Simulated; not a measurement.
# La2C4B4, revPBE: a self-consistent calculation at fixed positions

Program: an electronic-structure code (development build), plane waves with its own PAW datasets. The cell is a crystal's, with a point defect. It was generated, and needn't be a real material.

## Input

Lengths are in Å, energies in eV and positions fractional. Keys for the starting density, mixing and convergence are left out.

```yaml
crystal:
  lattice:
    - [5.465673, 0.006353, 0.146506]
    - [0.006353, 5.432122, -0.072007]
    - [0.107363, -0.052768, 3.985774]
  atoms:
    - { symbol: La, position: [0.013031, 0.012195, 0.013491] }
    - { symbol: La, position: [0.513896, 0.4713, 0.996203] }
    - { symbol: C, position: [0.356808, 0.883096, 0.482115] }
    - { symbol: B, position: [0.116845, 0.331786, 0.504513] }
    - { symbol: B, position: [0.674181, 0.120565, 0.424782] }
    - { symbol: B, position: [0.849467, 0.663661, 0.499597] }
    - { symbol: C, position: [0.207733, 0.653722, 0.480344] }
    - { symbol: C, position: [0.338008, 0.111517, 0.496477] }
    - { symbol: B, position: [0.850515, 0.336663, 0.492656] }
    - { symbol: C, position: [0.679763, 0.846533, 0.539689] }
kpoints:
  mp_grid: { grid: [4, 4, 5], shift: [0.0, 0.0, 0.5] }
magnetization:
  spin_polarized: false
scf:
  occupations: { method: fermi_dirac }
  lower_state_search: "off"
hamiltonian:
  pseudopotentials: { kind: paw }
  xc: revpbe
basis:
  ecutwfc: 420
```

## Result

- Free energy: -14145.6602 eV per cell, -1414.5660 eV per atom (its zero depends on the PAW datasets)
- Energy extrapolated to zero smearing: -14145.6244 eV per cell
- Valence electrons: 50
- k-points at the start of the run: 42
- Spin: not polarised

Electrons near each atom are the smooth valence density's integral over a sphere (radii in Å: La 1.40, C 1.06, B 1.15). The spheres may overlap, only waves up to 11 Å⁻¹ are summed, and the values aren't ionic charges.

| Atom | Electrons |
|---|---|
| La 1 | 8.41 |
| La 2 | 8.26 |
| C 3 | 4.67 |
| B 4 | 3.43 |
| B 5 | 3.58 |
| B 6 | 3.60 |
| C 7 | 3.97 |
| C 8 | 4.60 |
| B 9 | 3.79 |
| C 10 | 4.34 |

Long-wave Fourier components of the smooth valence density, as its integral over the cell times exp(-iG·r), in electrons:

| h k l | d, Å | Re | Im |
|---|---|---|---|
| 1 0 0 | 5.460 | -0.81 | -1.14 |
| 0 1 0 | 5.431 | 3.30 | -0.20 |
| 0 0 1 | 3.980 | -7.56 | -1.36 |
| 1 1 0 | 3.857 | 5.47 | -1.86 |
| 1 -1 0 | 3.844 | 4.97 | -0.44 |
| 1 0 1 | 3.302 | 0.45 | 1.05 |
| 0 1 -1 | 3.252 | -1.58 | -2.14 |
| 0 1 1 | 3.171 | -2.89 | -3.44 |
| 1 0 -1 | 3.137 | 1.33 | 1.74 |
| 1 -1 1 | 2.847 | 11.4 | -0.39 |
| 1 1 1 | 2.797 | 11.6 | -0.03 |
| 1 1 -1 | 2.744 | 10.6 | 2.22 |
| 2 0 0 | 2.730 | 0.49 | 0.22 |
| 0 2 0 | 2.715 | 3.60 | 0.48 |

This state isn't known to be the ground state.
